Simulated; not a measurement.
# RhMn3N, a composed functional: a self-consistent calculation at fixed positions

Program: an electronic-structure code (development build), plane waves with its own PAW datasets. The cell is disordered. It was generated, and needn't be a real material.

## Input

Lengths are in Å, energies in eV and positions fractional. Keys for the starting density, mixing and convergence are left out.

```yaml
crystal:
  lattice:
    - [3.914396, 0.339662, 0.30014]
    - [0.315436, 3.870775, 0.115418]
    - [1.005295, -0.454, 4.206688]
  atoms:
    - { symbol: Rh, position: [0.600558, 0.915453, 0.293143] }
    - { symbol: Mn, position: [0.36078, 0.345402, 0.784994] }
    - { symbol: Mn, position: [0.014386, 0.347764, 0.357883] }
    - { symbol: Mn, position: [0.966063, 0.879467, 0.716758] }
    - { symbol: "N", position: [0.704666, 0.414083, 0.049868] }
kpoints:
  mp_grid: { grid: [5, 5, 4], shift: [0.5, 0.5, 0.5] }
magnetization:
  spin_polarized: false
scf:
  occupations: { method: fermi_dirac }
  lower_state_search: "off"
hamiltonian:
  pseudopotentials: { kind: paw }
  xc:
    exchange: { pbe: { weight: 1.0, kappa: 0.614, mu: 0.223 } }
    correlation: lyp
basis:
  ecutwfc: 420
```

## Result

- Free energy: -18472.7195 eV per cell, -3694.5439 eV per atom (its zero depends on the PAW datasets)
- Energy extrapolated to zero smearing: -18472.6027 eV per cell
- Valence electrons: 67
- k-points at the start of the run: 50
- Spin: not polarised

Electrons near each atom are the smooth valence density's integral over a sphere (radii in Å: Rh 1.40, Mn 1.40, N 1.02). The spheres may overlap, only waves up to 11 Å⁻¹ are summed, and the values aren't ionic charges.

| Atom | Electrons |
|---|---|
| Rh 1 | 16.48 |
| Mn 2 | 14.74 |
| Mn 3 | 14.86 |
| Mn 4 | 14.70 |
| N 5 | 4.75 |

Long-wave Fourier components of the smooth valence density, as its integral over the cell times exp(-iG·r), in electrons:

| h k l | d, Å | Re | Im |
|---|---|---|---|
| 0 0 1 | 4.130 | -7.31 | 0.46 |
| 0 1 0 | 3.805 | 2.70 | -6.87 |
| 1 0 0 | 3.694 | 4.46 | 3.38 |
| 1 0 1 | 3.307 | 3.67 | 4.03 |
| 0 1 -1 | 2.970 | -3.71 | 0.55 |
| 1 1 0 | 2.953 | -11.7 | 9.38 |
| 0 1 1 | 2.653 | -4.46 | -2.26 |
| 1 1 1 | 2.607 | -15.1 | 18.5 |
| 1 -1 0 | 2.425 | 7.95 | 7.55 |
| 1 0 -1 | 2.409 | -17.4 | -3.22 |
| 1 -1 1 | 2.399 | 21.4 | 14.3 |
| 1 1 -1 | 2.239 | 25.0 | -11.0 |
| 1 0 2 | 2.100 | 3.26 | 1.95 |
| 0 0 2 | 2.065 | -19.8 | 9.94 |

This state isn't known to be the ground state.
